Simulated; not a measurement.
# F4Cs2Ag, PBEsol: a self-consistent calculation at fixed positions

Program: an electronic-structure code (development build), plane waves with its own PAW datasets. The cell matches entry 1509284 of the Crystallography Open Database, at 0.980 times its volume per atom.

## Input

Lengths are in Å, energies in eV and positions fractional. Keys for the starting density, mixing and convergence are left out.

```yaml
crystal:
  lattice:
    - [0.0, 4.550429, 0.0]
    - [4.550429, 0.0, 0.0]
    - [2.275215, 2.275215, -7.048646]
  atoms:
    - { symbol: F, position: [0.15, 0.15, 0.7] }
    - { symbol: F, position: [0.85, 0.85, 0.3] }
    - { symbol: Cs, position: [0.36, 0.36, 0.28] }
    - { symbol: Cs, position: [0.64, 0.64, 0.72] }
    - { symbol: F, position: [0.5, 0.0, 0.0] }
    - { symbol: F, position: [0.0, 0.5, 0.0] }
    - { symbol: Ag, position: [0.0, 0.0, 0.0] }
kpoints:
  mp_grid: { grid: [4, 4, 3], shift: [0.0, 0.0, 0.0] }
magnetization:
  spin_polarized: false
scf:
  occupations: { method: fermi_dirac }
  lower_state_search: "off"
hamiltonian:
  pseudopotentials: { kind: paw }
  xc: pbesol
basis:
  ecutwfc: 420
```

## Result

- Free energy: -21899.1205 eV per cell, -3128.4458 eV per atom (its zero depends on the PAW datasets)
- Energy extrapolated to zero smearing: -21899.0912 eV per cell
- Valence electrons: 65
- k-points at the start of the run: 17
- Spin: not polarised

Electrons near each atom are the smooth valence density's integral over a sphere (radii in Å: F 0.96, Cs 1.40, Ag 1.40). The spheres may overlap, only waves up to 11 Å⁻¹ are summed, and the values aren't ionic charges.

| Atom | Electrons |
|---|---|
| F 1 | 6.64 |
| F 2 | 6.64 |
| Cs 3 | 6.69 |
| Cs 4 | 6.69 |
| F 5 | 6.64 |
| F 6 | 6.64 |
| Ag 7 | 17.95 |

Long-wave Fourier components of the smooth valence density, as its integral over the cell times exp(-iG·r), in electrons:

| h k l | d, Å | Re | Im |
|---|---|---|---|
| 0 0 1 | 7.049 | 24.1 | 0.00 |
| 0 1 0 | 4.330 | 16.1 | 0.00 |
| 1 0 0 | 4.330 | 16.1 | 0.00 |
| 0 1 1 | 4.330 | 16.1 | 0.00 |
| 1 0 1 | 4.330 | 16.1 | 0.00 |
| 0 0 2 | 3.524 | 8.63 | 0.00 |
| 0 1 -1 | 3.269 | 8.48 | 0.00 |
| 1 0 -1 | 3.269 | 8.48 | 0.00 |
| 0 1 2 | 3.269 | 8.48 | 0.00 |
| 1 0 2 | 3.269 | 8.48 | 0.00 |
| 1 1 1 | 3.218 | 20.0 | 0.00 |
| 1 -1 0 | 3.218 | 20.0 | 0.00 |
| 1 1 0 | 2.927 | -3.02 | 0.00 |
| 1 1 2 | 2.927 | -3.02 | 0.00 |

This state isn't known to be the ground state.
